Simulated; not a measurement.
# Au4Sr2O8, PBE: a self-consistent calculation at fixed positions

Program: an electronic-structure code (development build), plane waves with its own PAW datasets. The cell matches entry 1510452 of the Crystallography Open Database, at 1.031 times its volume per atom.

## Input

Lengths are in Å, energies in eV and positions fractional. Keys for the starting density, mixing and convergence are left out.

```yaml
crystal:
  lattice:
    - [0.0, 6.246256, 0.0]
    - [6.246256, 0.0, 0.0]
    - [3.123128, 3.123128, -5.137807]
  atoms:
    - { symbol: Au, position: [0.5, 0.5, 0.0] }
    - { symbol: Au, position: [0.0, 0.5, 0.5] }
    - { symbol: Au, position: [0.0, 0.5, 0.0] }
    - { symbol: Au, position: [0.0, 0.0, 0.5] }
    - { symbol: Sr, position: [0.375, 0.125, 0.75] }
    - { symbol: Sr, position: [0.625, 0.875, 0.25] }
    - { symbol: O, position: [0.3464, 0.4608, 0.3534] }
    - { symbol: O, position: [0.9608, 0.3002, 0.8534] }
    - { symbol: O, position: [0.8002, 0.1858, 0.3534] }
    - { symbol: O, position: [0.6858, 0.8464, 0.8534] }
    - { symbol: O, position: [0.6536, 0.5392, 0.6466] }
    - { symbol: O, position: [0.0392, 0.6998, 0.1466] }
    - { symbol: O, position: [0.1998, 0.8142, 0.6466] }
    - { symbol: O, position: [0.3142, 0.1536, 0.1466] }
kpoints:
  mp_grid: { grid: [4, 4, 4], shift: [0.0, 0.0, 0.5] }
magnetization:
  spin_polarized: false
scf:
  occupations: { method: fermi_dirac }
  lower_state_search: "off"
hamiltonian:
  pseudopotentials: { kind: paw }
  xc: pbe
basis:
  ecutwfc: 420
```

## Result

- Free energy: -64220.6766 eV per cell, -4587.1912 eV per atom (its zero depends on the PAW datasets)
- Energy extrapolated to zero smearing: -64220.6763 eV per cell
- Valence electrons: 144
- k-points at the start of the run: 12
- Spin: not polarised

Electrons near each atom are the smooth valence density's integral over a sphere (radii in Å: Au 1.40, Sr 1.40, O 0.95). The spheres may overlap, only waves up to 11 Å⁻¹ are summed, and the values aren't ionic charges.

| Atom | Electrons |
|---|---|
| Au 1 | 18.24 |
| Au 2 | 18.24 |
| Au 3 | 18.24 |
| Au 4 | 18.24 |
| Sr 5 | 8.02 |
| Sr 6 | 8.02 |
| O 7 | 5.66 |
| O 8 | 5.66 |
| O 9 | 5.66 |
| O 10 | 5.66 |
| O 11 | 5.66 |
| O 12 | 5.66 |
| O 13 | 5.66 |
| O 14 | 5.66 |

Long-wave Fourier components of the smooth valence density, as the integral over the cell of the density times exp(-iG·r), in electrons:

| h k l | d, Å | Re | Im |
|---|---|---|---|
| 0 1 0 | 5.338 | -24.9 | 0.00 |
| 0 1 1 | 5.338 | -24.9 | 0.00 |
| 1 0 0 | 5.338 | 24.9 | 0.00 |
| 1 0 1 | 5.338 | -24.9 | 0.00 |
| 1 1 0 | 3.349 | -7.61 | 0.00 |
| 1 1 2 | 3.349 | 7.61 | 0.00 |
| 1 -1 1 | 3.349 | 7.61 | 0.00 |
| 1 -1 -1 | 3.349 | -7.61 | 0.00 |
| 0 2 1 | 3.123 | -10.4 | 0.00 |
| 2 0 1 | 3.123 | 10.4 | 0.00 |
| 0 1 2 | 3.003 | -18.0 | 0.00 |
| 0 1 -1 | 3.003 | -18.0 | 0.00 |
| 1 0 2 | 3.003 | 18.0 | 0.00 |
| 1 0 -1 | 3.003 | -18.0 | 0.00 |

This state isn't known to be the ground state.
